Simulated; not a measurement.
# Ag6K2Se4, r2SCAN: a self-consistent calculation at fixed positions

Program: an electronic-structure code (development build), plane waves with its own PAW datasets. The cell is strained, with displaced atoms. It was generated, and needn't be a real material.

## Input

Lengths are in Å, energies in eV and positions fractional. Keys for the starting density, mixing and convergence are left out.

```yaml
crystal:
  lattice:
    - [0.073142, 4.628012, -0.03142]
    - [8.086947, -2.175446, -0.105891]
    - [3.810895, 0.119665, -7.728953]
  atoms:
    - { symbol: Ag, position: [0.679759, 0.383156, 0.561448] }
    - { symbol: Ag, position: [0.277486, 0.612201, 0.459425] }
    - { symbol: K, position: [0.144867, 0.286087, 0.942764] }
    - { symbol: K, position: [0.872005, 0.736595, 0.011654] }
    - { symbol: Ag, position: [0.55658, 0.186601, 0.341164] }
    - { symbol: Ag, position: [0.414588, 0.785447, 0.66552] }
    - { symbol: Se, position: [0.527188, 0.008366, 0.782257] }
    - { symbol: Se, position: [0.471802, 0.989809, 0.218929] }
    - { symbol: Se, position: [0.168026, 0.414004, 0.295439] }
    - { symbol: Se, position: [0.779581, 0.613319, 0.742009] }
    - { symbol: Ag, position: [0.024128, 0.115538, 0.57861] }
    - { symbol: Ag, position: [0.936761, 0.885806, 0.350954] }
kpoints:
  mp_grid: { grid: [4, 3, 3], shift: [0.0, 0.0, 0.0] }
magnetization:
  spin_polarized: false
scf:
  occupations: { method: fermi_dirac }
  lower_state_search: "off"
hamiltonian:
  pseudopotentials: { kind: paw }
  xc: r2scan
basis:
  ecutwfc: 500
```

## Result

- Free energy: -70625.6494 eV per cell, -5885.4708 eV per atom (its zero depends on the PAW datasets)
- Energy extrapolated to zero smearing: -70625.6425 eV per cell
- Valence electrons: 196
- k-points at the start of the run: 19
- Spin: not polarised

Electrons near each atom are the smooth valence density's integral over a sphere (radii in Å: Ag 1.40, K 1.40, Se 1.40). The spheres may overlap, only waves up to 11 Å⁻¹ are summed, and the values aren't ionic charges.

| Atom | Electrons |
|---|---|
| Ag 1 | 17.95 |
| Ag 2 | 18.05 |
| K 3 | 7.82 |
| K 4 | 7.87 |
| Ag 5 | 18.17 |
| Ag 6 | 18.20 |
| Se 7 | 15.15 |
| Se 8 | 15.29 |
| Se 9 | 15.05 |
| Se 10 | 15.09 |
| Ag 11 | 18.09 |
| Ag 12 | 18.07 |

Long-wave Fourier components of the smooth valence density, as its integral over the cell times exp(-iG·r), in electrons:

| h k l | d, Å | Re | Im |
|---|---|---|---|
| 0 0 1 | 7.670 | -61.8 | -0.42 |
| 0 1 0 | 7.231 | 13.9 | 2.87 |
| 0 1 1 | 7.124 | -10.6 | -2.14 |
| 1 0 0 | 4.436 | -16.2 | 0.88 |
| 1 -1 0 | 4.377 | -16.8 | 3.93 |
| 0 1 -1 | 4.363 | 23.4 | 12.0 |
| 0 1 2 | 4.292 | -20.0 | -9.69 |
| 1 0 1 | 4.122 | -15.5 | -4.14 |
| 0 2 1 | 4.060 | 18.3 | -2.67 |
| 1 -1 -1 | 4.024 | 4.07 | -8.08 |
| 0 0 2 | 3.835 | -21.8 | 8.04 |
| 0 2 0 | 3.615 | 5.35 | -3.45 |
| 1 -1 1 | 3.612 | 5.49 | -4.40 |
| 1 0 -1 | 3.609 | 18.8 | 11.0 |

This state isn't known to be the ground state.
